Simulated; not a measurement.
# Tb2, a composed functional: a self-consistent calculation at fixed positions

Program: an electronic-structure code (development build), plane waves with its own PAW datasets. The cell is a known structure type with other elements put in, then strained and with its atoms displaced. It was generated, and needn't be a real material.

## Input

Lengths are in Å, energies in eV and positions fractional. Keys for the starting density, mixing and convergence are left out.

```yaml
crystal:
  lattice:
    - [1.889451, 3.27405, -0.002727]
    - [-1.888756, 3.273649, -0.000515]
    - [-0.003472, -0.002938, 5.932859]
  atoms:
    - { symbol: Tb, position: [0.41758, 0.296014, 0.320819] }
    - { symbol: Tb, position: [0.659812, 0.60182, 0.794624] }
kpoints:
  mp_grid: { grid: [6, 6, 3], shift: [0.0, 0.0, 0.0] }
magnetization:
  spin_polarized: false
scf:
  occupations: { method: gaussian, width: 0.0127 }
  lower_state_search: "off"
hamiltonian:
  pseudopotentials: { kind: paw }
  xc: { exchange: rpbe, correlation: pbe }
basis:
  ecutwfc: 420
```

## Result

- Free energy: -19898.7087 eV per cell, -9949.3544 eV per atom (its zero depends on the PAW datasets)
- Energy extrapolated to zero smearing: -19898.7068 eV per cell
- Valence electrons: 38
- k-points at the start of the run: 56
- Spin: not polarised

Electrons near each atom are the smooth valence density's integral over a sphere (radii in Å: Tb 1.40). The spheres may overlap, only waves up to 11 Å⁻¹ are summed, and the values aren't ionic charges.

| Atom | Electrons |
|---|---|
| Tb 1 | 16.84 |
| Tb 2 | 16.84 |

Long-wave Fourier components of the smooth valence density, as its integral over the cell times exp(-iG·r), in electrons:

| h k l | d, Å | Re | Im |
|---|---|---|---|
| 0 0 1 | 5.933 | -2.54 | 0.96 |
| 1 1 0 | 3.274 | -3.67 | -0.29 |
| 1 0 0 | 3.273 | -17.3 | 4.30 |
| 0 1 0 | 3.272 | -13.4 | -4.45 |
| 0 0 2 | 2.966 | -17.0 | 15.1 |
| 1 1 -1 | 2.868 | -19.8 | -9.33 |
| 1 0 -1 | 2.868 | 16.7 | 2.00 |
| 0 1 1 | 2.866 | -17.3 | 0.72 |
| 1 1 1 | 2.865 | 21.5 | -6.30 |
| 0 1 -1 | 2.865 | 15.1 | 12.3 |
| 1 0 1 | 2.864 | -11.6 | 8.03 |
| 1 0 -2 | 2.200 | 9.44 | 4.94 |
| 1 1 -2 | 2.199 | 3.80 | 3.94 |
| 0 1 2 | 2.198 | 11.4 | -4.86 |

A later search on this cell and these settings reached a state 3.4 meV per atom lower, so the state above isn't the ground state.
